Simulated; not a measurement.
# Bi2CO5, LC-ωPBE: a self-consistent calculation at fixed positions

Program: an electronic-structure code (development build), plane waves with its own PAW datasets. The cell is strained, with displaced atoms. It was generated, and needn't be a real material.

## Input

Lengths are in Å, energies in eV and positions fractional. Keys for the starting density, mixing and convergence are left out.

```yaml
crystal:
  lattice:
    - [0.028102, 3.865494, -0.022486]
    - [3.84632, 0.028124, -0.02942]
    - [1.989258, 1.98662, -6.801366]
  atoms:
    - { symbol: Bi, position: [0.000338, 0.013522, 0.025069] }
    - { symbol: Bi, position: [0.725808, 0.71113, 0.609852] }
    - { symbol: C, position: [0.324843, 0.333121, 0.329844] }
    - { symbol: O, position: [0.575097, 0.100333, 0.787212] }
    - { symbol: O, position: [0.104452, 0.615452, 0.801632] }
    - { symbol: O, position: [0.559204, 0.258624, 0.399357] }
    - { symbol: O, position: [0.032212, 0.288506, 0.376166] }
    - { symbol: O, position: [0.392181, 0.416009, 0.131397] }
kpoints:
  mp_grid: { grid: [3, 3, 2], shift: [0, 0, 0] }
magnetization:
  spin_polarized: false
scf:
  occupations: { method: fermi_dirac }
hamiltonian:
  pseudopotentials: { kind: paw }
  xc: lc_wpbe
basis:
  ecutwfc: 420
```

## Result

The hybrid ran on the mesh above. Its free energy and density were then corrected to a 5×5×3 mesh, by adding the change that a PBE run showed between the two meshes.

- Free energy: -27854.7612 eV per cell, -3481.8451 eV per atom (its zero depends on the PAW datasets)
- Valence electrons: 64
- k-points at the start of the run: 10
- Spin: not polarised

Electrons near each atom are the smooth valence density's integral over a sphere (radii in Å: Bi 1.40, C 1.06, O 0.95). The spheres may overlap, only waves up to 11 Å⁻¹ are summed, and the values aren't ionic charges.

| Atom | Electrons |
|---|---|
| Bi 1 | 12.33 |
| Bi 2 | 12.60 |
| C 3 | 7.40 |
| O 4 | 5.66 |
| O 5 | 5.65 |
| O 6 | 6.29 |
| O 7 | 6.45 |
| O 8 | 5.92 |

Long-wave Fourier components of the smooth valence density, as the integral over the cell of the density times exp(-iG·r), in electrons:

| h k l | d, Å | Re | Im |
|---|---|---|---|
| 0 0 1 | 6.774 | -0.52 | 2.65 |
| 1 0 1 | 3.728 | -0.37 | -9.36 |
| 0 1 1 | 3.714 | -7.00 | 2.27 |
| 1 0 0 | 3.705 | 2.63 | 4.08 |
| 0 1 0 | 3.685 | 0.21 | -6.00 |
| 0 0 2 | 3.387 | 1.78 | 0.30 |
| 1 0 2 | 2.953 | 13.5 | 5.74 |
| 0 1 2 | 2.950 | 21.4 | 1.36 |
| 1 0 -1 | 2.920 | 14.1 | -8.14 |
| 0 1 -1 | 2.906 | 21.2 | -2.50 |
| 1 1 1 | 2.746 | 10.7 | -2.54 |
| 1 -1 0 | 2.707 | 10.1 | -0.16 |
| 1 1 2 | 2.562 | 4.10 | -7.26 |
| 1 1 0 | 2.528 | -1.80 | 9.61 |

This state isn't known to be the ground state.
